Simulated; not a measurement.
# BRh3Ce, PBE with spin-orbit coupling: a self-consistent calculation at fixed positions

Program: an electronic-structure code (development build), plane waves with its own PAW datasets. The cell is a known structure type with other elements put in, at an estimated volume. It was generated, and needn't be a real material.

## Input

Lengths are in Å, energies in eV and positions fractional. Keys for the starting density, mixing and convergence are left out.

```yaml
crystal:
  lattice:
    - [4.220944, 0.0, 0.0]
    - [0.0, 4.220944, 0.0]
    - [0.0, 0.0, 4.220944]
  atoms:
    - { symbol: B, position: [0.5, 0.5, 0.5] }
    - { symbol: Rh, position: [0.0, 0.5, 0.5], spin: 1, spin_axis: [1.0, 0.0, 0.0] }
    - { symbol: Rh, position: [0.5, 0.0, 0.5], spin: 1, spin_axis: [1.0, 0.0, 0.0] }
    - { symbol: Rh, position: [0.5, 0.5, 0.0], spin: 1, spin_axis: [1.0, 0.0, 0.0] }
    - { symbol: Ce, position: [0.0, 0.0, 0.0], spin: 1, spin_axis: [1.0, 0.0, 0.0] }
kpoints:
  mp_grid: { grid: [4, 4, 4], shift: [0.5, 0.5, 0.5] }
magnetization:
  noncollinear: true
  spin_orbit: true
scf:
  occupations: { method: methfessel_paxton, width: 0.0164 }
hamiltonian:
  pseudopotentials: { kind: paw_fr }
  xc: pbe
basis:
  ecutwfc: 420
```

## Result

- Free energy: -25955.3081 eV per cell, -5191.0616 eV per atom (its zero depends on the PAW datasets)
- Energy extrapolated to zero smearing: -25955.3082 eV per cell
- Valence electrons: 66
- k-points at the start of the run: 6
- Spin: spinor wavefunctions, with every site's spin moment under 0.01 μB

Electrons near each atom are the smooth valence density's integral over a sphere (radii in Å: B 1.15, Rh 1.40, Ce 1.40). The spheres may overlap, only waves up to 11 Å⁻¹ are summed, and the values aren't ionic charges.

| Atom | Electrons |
|---|---|
| B 1 | 3.34 |
| Rh 2 | 16.47 |
| Rh 3 | 16.47 |
| Rh 4 | 16.47 |
| Ce 5 | 9.43 |

Long-wave Fourier components of the smooth valence density, as its integral over the cell times exp(-iG·r), in electrons:

| h k l | d, Å | Re | Im |
|---|---|---|---|
| 0 0 1 | 4.221 | -8.17 | 0.00 |
| 0 1 0 | 4.221 | -8.17 | 0.00 |
| 1 0 0 | 4.221 | -8.17 | 0.00 |
| 0 1 1 | 2.985 | -4.87 | 0.00 |
| 0 1 -1 | 2.985 | -4.87 | 0.00 |
| 1 0 1 | 2.985 | -4.87 | 0.00 |
| 1 0 -1 | 2.985 | -4.87 | 0.00 |
| 1 1 0 | 2.985 | -4.87 | 0.00 |
| 1 -1 0 | 2.985 | -4.87 | 0.00 |
| 1 1 1 | 2.437 | 28.0 | 0.00 |
| 1 1 -1 | 2.437 | 28.0 | 0.00 |
| 1 -1 1 | 2.437 | 28.0 | 0.00 |
| 1 -1 -1 | 2.437 | 28.0 | 0.00 |
| 0 0 2 | 2.111 | 24.1 | 0.00 |

This state isn't known to be the ground state. An open f shell has many self-consistent states, and a run often ends in a higher one.
